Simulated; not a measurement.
# B2Tb, PBE: a self-consistent calculation at fixed positions

Program: an electronic-structure code (development build), plane waves with its own PAW datasets. The cell is strained, with displaced atoms. It was generated, and needn't be a real material.

## Input

Lengths are in Å, energies in eV and positions fractional. Keys for the starting density, mixing and convergence are left out.

```yaml
crystal:
  lattice:
    - [3.414448, -0.018018, -0.018519]
    - [-1.722828, 2.961289, 0.040329]
    - [-0.021848, 0.042325, 3.950462]
  atoms:
    - { symbol: B, position: [0.345723, 0.663168, 0.495735] }
    - { symbol: B, position: [0.68039, 0.340436, 0.502029] }
    - { symbol: Tb, position: [0.000633, 0.994129, 0.00568] }
kpoints:
  mp_grid: { grid: [6, 6, 5], shift: [0.5, 0.5, 0.0] }
magnetization:
  spin_polarized: false
scf:
  occupations: { method: fermi_dirac }
  lower_state_search: "off"
hamiltonian:
  pseudopotentials: { kind: paw }
  xc: pbe
basis:
  ecutwfc: 420
```

## Result

- Free energy: -10251.6808 eV per cell, -3417.2269 eV per atom (its zero depends on the PAW datasets)
- Energy extrapolated to zero smearing: -10251.3157 eV per cell
- Valence electrons: 25
- k-points at the start of the run: 90
- Spin: not polarised

Electrons near each atom are the smooth valence density's integral over a sphere (radii in Å: B 1.15, Tb 1.40). The spheres may overlap, only waves up to 11 Å⁻¹ are summed, and the values aren't ionic charges.

| Atom | Electrons |
|---|---|
| B 1 | 2.77 |
| B 2 | 2.77 |
| Tb 3 | 16.96 |

Long-wave Fourier components of the smooth valence density, as the integral over the cell of the density times exp(-iG·r), in electrons:

| h k l | d, Å | Re | Im |
|---|---|---|---|
| 0 0 1 | 3.950 | 10.0 | -0.53 |
| 1 -1 0 | 2.969 | 10.2 | -0.38 |
| 0 1 0 | 2.952 | 10.0 | 0.44 |
| 1 0 0 | 2.942 | 10.1 | 0.07 |
| 1 -1 -1 | 2.396 | 10.3 | -0.12 |
| 0 1 1 | 2.389 | 10.4 | 0.01 |
| 1 0 1 | 2.361 | 10.1 | -0.43 |
| 1 0 -1 | 2.358 | 10.2 | 0.21 |
| 1 -1 1 | 2.351 | 10.1 | -0.76 |
| 0 1 -1 | 2.341 | 10.1 | 0.65 |
| 0 0 2 | 1.975 | 8.25 | -0.52 |
| 1 -2 0 | 1.713 | 6.31 | -0.49 |
| 2 -1 0 | 1.707 | 6.26 | -0.31 |
| 1 1 0 | 1.697 | 6.21 | 0.17 |

This state isn't known to be the ground state. Spin polarisation was switched off, and a magnetic state may lie much lower.
